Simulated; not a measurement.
# Ni2CdSnTe4, r2SCAN: a self-consistent calculation at fixed positions

Program: an electronic-structure code (development build), plane waves with its own PAW datasets. The cell is a known structure type with other elements put in, at an estimated volume. It was generated, and needn't be a real material.

## Input

Lengths are in Å, energies in eV and positions fractional. Keys for the starting density, mixing and convergence are left out.

```yaml
crystal:
  lattice:
    - [-4.039566, 4.039566, 3.410681]
    - [4.039566, -4.039566, 3.410681]
    - [4.039566, 4.039566, -3.410681]
  atoms:
    - { symbol: Ni, position: [0.5, 0.0, 0.5] }
    - { symbol: Ni, position: [0.0, 0.5, 0.5] }
    - { symbol: Cd, position: [0.5, 0.5, 0.0] }
    - { symbol: Sn, position: [0.0, 0.0, 0.0] }
    - { symbol: Te, position: [0.94972, 0.94972, 0.34988] }
    - { symbol: Te, position: [0.05028, 0.40016, 0.0] }
    - { symbol: Te, position: [0.59984, 0.59984, 0.65012] }
    - { symbol: Te, position: [0.40016, 0.05028, 0.0] }
kpoints:
  mp_grid: { grid: [4, 4, 3], shift: [0.5, 0.5, 0.5] }
magnetization:
  spin_polarized: false
scf:
  occupations: { method: cold, width: 0.2253 }
  lower_state_search: "off"
hamiltonian:
  pseudopotentials: { kind: paw }
  xc: r2scan
basis:
  ecutwfc: 500
```

## Result

- Free energy: -53970.7088 eV per cell, -6746.3386 eV per atom (its zero depends on the PAW datasets)
- Energy extrapolated to zero smearing: -53970.7982 eV per cell
- Valence electrons: 134
- k-points at the start of the run: 16
- Spin: not polarised

Electrons near each atom are the smooth valence density's integral over a sphere (radii in Å: Ni 1.38, Cd 1.40, Sn 1.40, Te 1.40). The spheres may overlap, only waves up to 11 Å⁻¹ are summed, and the values aren't ionic charges.

| Atom | Electrons |
|---|---|
| Ni 1 | 16.84 |
| Ni 2 | 16.84 |
| Cd 3 | 18.83 |
| Sn 4 | 12.71 |
| Te 5 | 14.20 |
| Te 6 | 14.20 |
| Te 7 | 14.20 |
| Te 8 | 14.20 |

Long-wave Fourier components of the smooth valence density, as its integral over the cell times exp(-iG·r), in electrons:

| h k l | d, Å | Re | Im |
|---|---|---|---|
| 0 0 1 | 5.713 | 7.45 | 0.00 |
| 1 -1 0 | 5.713 | 7.45 | 0.00 |
| 0 1 0 | 5.212 | -2.27 | 0.00 |
| 0 1 -1 | 5.212 | -2.27 | 0.00 |
| 1 0 0 | 5.212 | -2.27 | 0.00 |
| 1 0 -1 | 5.212 | -2.27 | 0.00 |
| 1 -1 1 | 4.040 | 28.9 | 0.00 |
| 1 -1 -1 | 4.040 | 28.9 | 0.00 |
| 1 1 -1 | 3.411 | 12.5 | 0.00 |
| 0 1 1 | 3.193 | -7.07 | -28.3 |
| 0 1 -2 | 3.193 | -7.07 | -28.3 |
| 1 0 1 | 3.193 | -7.07 | -28.3 |
| 1 0 -2 | 3.193 | -7.07 | -28.3 |
| 1 -2 0 | 3.193 | -7.07 | -28.3 |

This state isn't known to be the ground state.
